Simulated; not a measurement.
# F6CdTi, PBE: a self-consistent calculation at fixed positions

Program: an electronic-structure code (development build), plane waves with its own PAW datasets. The cell is strained, with displaced atoms. It was generated, and needn't be a real material.

## Input

Lengths are in Å, energies in eV and positions fractional. Keys for the starting density, mixing and convergence are left out.

```yaml
crystal:
  lattice:
    - [5.360347, 0.016152, 0.009009]
    - [-2.666186, 4.668452, 0.008305]
    - [-2.667561, 1.563819, 4.795064]
  atoms:
    - { symbol: F, position: [0.388387, 0.956514, 0.209459] }
    - { symbol: F, position: [0.033982, 0.219012, 0.204651] }
    - { symbol: F, position: [0.779803, 0.614009, 0.201379] }
    - { symbol: F, position: [0.616982, 0.047727, 0.792945] }
    - { symbol: F, position: [0.969737, 0.79451, 0.788083] }
    - { symbol: F, position: [0.223966, 0.395027, 0.78245] }
    - { symbol: Cd, position: [0.008988, 0.005074, 0.00972] }
    - { symbol: Ti, position: [0.497915, 0.50114, 0.497826] }
kpoints:
  mp_grid: { grid: [4, 4, 4], shift: [0.0, 0.0, 0.0] }
magnetization:
  spin_polarized: false
scf:
  occupations: { method: fermi_dirac, width: 0.0247 }
  lower_state_search: "off"
hamiltonian:
  pseudopotentials: { kind: paw }
  xc: pbe
basis:
  ecutwfc: 420
```

## Result

- Free energy: -15600.1974 eV per cell, -1950.0247 eV per atom (its zero depends on the PAW datasets)
- Energy extrapolated to zero smearing: -15600.1957 eV per cell
- Valence electrons: 74
- k-points at the start of the run: 36
- Spin: not polarised

Electrons near each atom are the smooth valence density's integral over a sphere (radii in Å: F 0.96, Cd 1.40, Ti 1.40). The spheres may overlap, only waves up to 11 Å⁻¹ are summed, and the values aren't ionic charges.

| Atom | Electrons |
|---|---|
| F 1 | 6.69 |
| F 2 | 6.70 |
| F 3 | 6.68 |
| F 4 | 6.67 |
| F 5 | 6.66 |
| F 6 | 6.66 |
| Cd 7 | 20.08 |
| Ti 8 | 9.94 |

Long-wave Fourier components of the smooth valence density, as the integral over the cell of the density times exp(-iG·r), in electrons:

| h k l | d, Å | Re | Im |
|---|---|---|---|
| 0 0 1 | 4.795 | 17.4 | -0.90 |
| 1 0 0 | 4.443 | 12.5 | -1.03 |
| 0 1 0 | 4.440 | 12.7 | -0.45 |
| 1 -1 -1 | 4.415 | 12.1 | 0.03 |
| 0 1 1 | 3.930 | 24.3 | -1.17 |
| 1 0 -1 | 3.903 | 23.3 | 0.53 |
| 1 -1 0 | 3.899 | 23.6 | 0.09 |
| 1 0 1 | 2.856 | 22.1 | -0.71 |
| 0 1 -1 | 2.843 | 21.4 | 0.23 |
| 1 -1 -2 | 2.842 | 21.4 | 1.49 |
| 1 1 0 | 2.702 | 5.98 | -0.60 |
| 1 -2 -1 | 2.688 | 3.43 | 0.53 |
| 2 -1 -1 | 2.680 | 3.75 | 0.06 |
| 0 1 2 | 2.457 | 1.50 | -1.04 |

This state isn't known to be the ground state.
